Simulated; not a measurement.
# HGeSrGaScF3, r2SCAN: a self-consistent calculation at fixed positions

Program: an electronic-structure code (development build), plane waves with its own PAW datasets. The cell is a stack of two films. It was generated, and needn't be a real material.

## Input

Lengths are in Å, energies in eV and positions fractional. Keys for the starting density, mixing and convergence are left out.

```yaml
crystal:
  lattice:
    - [5.215954, -0.210718, 0.057889]
    - [0.162793, -4.103069, 0.063456]
    - [0.077429, -0.109861, 7.25878]
  atoms:
    - { symbol: H, position: [0.889079, 0.01079, 0.416967] }
    - { symbol: Ge, position: [0.403239, 0.992084, 0.082743] }
    - { symbol: Sr, position: [0.001705, 0.526876, 0.241535] }
    - { symbol: Ga, position: [0.567537, 0.039788, 0.422329] }
    - { symbol: Sc, position: [0.635428, 0.301045, 0.618089] }
    - { symbol: F, position: [0.397243, 0.309823, 0.81235] }
    - { symbol: F, position: [0.895631, 0.29549, 0.834115] }
    - { symbol: F, position: [0.634283, 0.810743, 0.638017] }
kpoints:
  mp_grid: { grid: [4, 5, 3], shift: [0.5, 0.5, 0.0] }
magnetization:
  spin_polarized: true
scf:
  occupations: { method: fermi_dirac }
hamiltonian:
  pseudopotentials: { kind: paw }
  xc: r2scan
basis:
  ecutwfc: 500
```

## Result

- Free energy: -16232.1981 eV per cell, -2029.0248 eV per atom (its zero depends on the PAW datasets)
- Energy extrapolated to zero smearing: -16232.1584 eV per cell
- Valence electrons: 70
- k-points at the start of the run: 30
- Spin: collinear
- Total spin moment of the cell: about 0.8 μB

Electrons near each atom are the smooth valence density's integral over a sphere (radii in Å: H 0.66, Ge 1.40, Sr 1.40, Ga 1.40, Sc 1.40, F 0.96). The spheres may overlap, only waves up to 11 Å⁻¹ are summed, and the values aren't ionic charges. The spin moments are the program's own, from other spheres that don't overlap.

| Atom | Electrons | Spin moment, μB |
|---|---|---|
| H 1 | 0.71 | 0.00 |
| Ge 2 | 12.58 | 0.12 |
| Sr 3 | 8.03 | 0.02 |
| Ga 4 | 13.42 | 0.01 |
| Sc 5 | 10.79 | 0.10 |
| F 6 | 6.74 | 0.01 |
| F 7 | 6.68 | 0.01 |
| F 8 | 6.84 | 0.00 |

Long-wave Fourier components of the smooth valence density, as its integral over the cell times exp(-iG·r), in electrons:

| h k l | d, Å | Re | Im |
|---|---|---|---|
| 0 0 1 | 7.255 | -5.11 | 2.87 |
| 1 0 0 | 5.203 | -22.3 | 9.67 |
| 1 0 1 | 4.269 | -0.85 | -21.1 |
| 1 0 -1 | 4.189 | 15.8 | -12.4 |
| 0 1 0 | 4.092 | 12.0 | -14.6 |
| 0 0 2 | 3.627 | -2.05 | -4.17 |
| 0 1 1 | 3.610 | 8.74 | -8.76 |
| 0 1 -1 | 3.520 | -12.2 | 7.46 |
| 1 1 0 | 3.348 | -18.3 | 2.03 |
| 1 -1 0 | 3.099 | -22.0 | -4.20 |
| 1 1 1 | 3.084 | -1.59 | 0.08 |
| 1 0 2 | 3.004 | -12.0 | 8.44 |
| 1 1 -1 | 2.998 | -1.60 | -23.5 |
| 1 0 -2 | 2.948 | -11.4 | -8.21 |

This state isn't known to be the ground state.
